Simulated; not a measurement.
# PbTiO3, a composed functional: a self-consistent calculation at fixed positions

Program: an electronic-structure code (development build), plane waves with its own PAW datasets. The cell is strained, with displaced atoms. It was generated, and needn't be a real material.

## Input

Lengths are in Å, energies in eV and positions fractional. Keys for the starting density, mixing and convergence are left out.

```yaml
crystal:
  lattice:
    - [3.89345, 0.008643, -0.042575]
    - [0.008643, 4.115429, 0.017441]
    - [-0.042575, 0.017441, 3.891415]
  atoms:
    - { symbol: Pb, position: [0.020053, 0.994274, 0.954232], spin: 0.0 }
    - { symbol: Ti, position: [0.488883, 0.491335, 0.476959], spin: 1.0 }
    - { symbol: O, position: [0.030642, 0.536061, 0.50283], spin: 0.0 }
    - { symbol: O, position: [0.47092, 0.014927, 0.479], spin: 0.0 }
    - { symbol: O, position: [0.519557, 0.46155, 0.973235], spin: 0.0 }
kpoints:
  mp_grid: { grid: [3, 3, 3], shift: [0, 0, 0] }
magnetization:
  spin_polarized: true
scf:
  occupations: { method: fermi_dirac }
hamiltonian:
  pseudopotentials: { kind: paw }
  xc: { preset: r2scan0, exx: 0.093 }
basis:
  ecutwfc: 500
```

## Result

The hybrid ran on the mesh above. Its free energy and density were then corrected to a 5×5×5 mesh, by adding the change that an r2SCAN run showed between the two meshes.

- Free energy: -16133.4339 eV per cell, -3226.6868 eV per atom (its zero depends on the PAW datasets)
- Valence electrons: 44
- k-points at the start of the run: 14
- Spin: collinear, with every site's spin moment under 0.01 μB

Electrons near each atom are the smooth valence density's integral over a sphere (radii in Å: Pb 1.40, Ti 1.40, O 0.95). The spheres may overlap, only waves up to 11 Å⁻¹ are summed, and the values aren't ionic charges.

| Atom | Electrons |
|---|---|
| Pb 1 | 11.77 |
| Ti 2 | 11.90 |
| O 3 | 5.78 |
| O 4 | 5.71 |
| O 5 | 5.75 |

Long-wave Fourier components of the smooth valence density, as the integral over the cell of the density times exp(-iG·r), in electrons:

| h k l | d, Å | Re | Im |
|---|---|---|---|
| 0 1 0 | 4.115 | -4.06 | -0.72 |
| 1 0 0 | 3.893 | -4.37 | -3.05 |
| 0 0 1 | 3.891 | -4.63 | 1.67 |
| 0 1 1 | 2.840 | 9.18 | 0.60 |
| 1 1 0 | 2.834 | 9.73 | 2.18 |
| 1 -1 0 | 2.822 | 9.18 | -3.89 |
| 0 1 -1 | 2.815 | 9.15 | -2.56 |
| 1 0 -1 | 2.783 | 8.89 | -0.98 |
| 1 0 1 | 2.722 | 8.69 | 4.52 |
| 1 -1 -1 | 2.308 | 9.75 | -2.78 |
| 1 1 -1 | 2.302 | 10.1 | -3.67 |
| 1 1 1 | 2.280 | 10.1 | -0.18 |
| 1 -1 1 | 2.261 | 10.1 | 0.56 |
| 0 2 0 | 2.058 | 18.3 | 0.35 |

This state isn't known to be the ground state. A hybrid can settle in a wrong state on a partly filled d or f shell, so these values are doubtful.
